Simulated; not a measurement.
# Cs2Cl6Mn2, PBE with spin-orbit coupling: a self-consistent calculation at fixed positions

Program: an electronic-structure code (development build), plane waves with its own PAW datasets. The cell is a known structure type with other elements put in, then strained and with its atoms displaced. It was generated, and needn't be a real material.

## Input

Lengths are in Å, energies in eV and positions fractional. Keys for the starting density, mixing and convergence are left out.

```yaml
crystal:
  lattice:
    - [7.415599, 0.004162, -0.02583]
    - [-3.704195, 6.424729, -0.025496]
    - [-0.021944, -0.037681, 6.314082]
  atoms:
    - { symbol: Cs, position: [0.303765, 0.656195, 0.719929] }
    - { symbol: Cs, position: [0.671066, 0.331235, 0.272749] }
    - { symbol: Cl, position: [0.167036, 0.843548, 0.254587] }
    - { symbol: Cl, position: [0.333636, 0.125927, 0.7371] }
    - { symbol: Cl, position: [0.199179, 0.328053, 0.202412] }
    - { symbol: Cl, position: [0.854595, 0.221065, 0.745444] }
    - { symbol: Cl, position: [0.622296, 0.781211, 0.27657] }
    - { symbol: Cl, position: [0.831931, 0.668938, 0.718438] }
    - { symbol: Mn, position: [0.9587, 0.974503, 0.98633] }
    - { symbol: Mn, position: [0.983157, 0.979525, 0.524975] }
kpoints:
  mp_grid: { grid: [3, 3, 3], shift: [0.0, 0.0, 0.5] }
magnetization:
  noncollinear: true
  spin_orbit: true
scf:
  occupations: { method: fermi_dirac, width: 0.0131 }
hamiltonian:
  pseudopotentials: { kind: paw_fr }
  xc: pbe
basis:
  ecutwfc: 420
```

## Result

- Free energy: -25632.3190 eV per cell, -2563.2319 eV per atom (its zero depends on the PAW datasets)
- Energy extrapolated to zero smearing: -25632.3117 eV per cell
- Valence electrons: 90
- k-points at the start of the run: 14
- Spin: spinor wavefunctions, with every site's spin moment under 0.01 μB

Electrons near each atom are the smooth valence density's integral over a sphere (radii in Å: Cs 1.40, Cl 1.28, Mn 1.40). The spheres may overlap, only waves up to 11 Å⁻¹ are summed, and the values aren't ionic charges.

| Atom | Electrons |
|---|---|
| Cs 1 | 6.69 |
| Cs 2 | 6.68 |
| Cl 3 | 6.13 |
| Cl 4 | 6.14 |
| Cl 5 | 6.13 |
| Cl 6 | 6.14 |
| Cl 7 | 6.12 |
| Cl 8 | 6.19 |
| Mn 9 | 13.74 |
| Mn 10 | 13.89 |

Long-wave Fourier components of the smooth valence density, as its integral over the cell times exp(-iG·r), in electrons:

| h k l | d, Å | Re | Im |
|---|---|---|---|
| 0 1 0 | 6.426 | 23.8 | 4.22 |
| 1 0 0 | 6.426 | 25.2 | 2.38 |
| 1 -1 0 | 6.420 | 24.8 | -1.70 |
| 0 0 1 | 6.314 | -3.36 | 3.38 |
| 0 1 -1 | 4.531 | 0.13 | -5.89 |
| 1 0 -1 | 4.531 | 1.77 | -6.85 |
| 1 -1 -1 | 4.502 | 1.08 | 3.73 |
| 1 -1 1 | 4.502 | 1.26 | 2.37 |
| 0 1 1 | 4.477 | 0.18 | 0.69 |
| 1 0 1 | 4.477 | 0.45 | 5.87 |
| 1 1 0 | 3.711 | 21.4 | 3.16 |
| 1 -2 0 | 3.708 | 22.2 | -8.23 |
| 2 -1 0 | 3.708 | 21.2 | 3.74 |
| 1 1 -1 | 3.219 | -0.62 | 1.08 |

A later search on this cell and these settings reached a state 632 meV per atom lower, so the state above isn't the ground state.
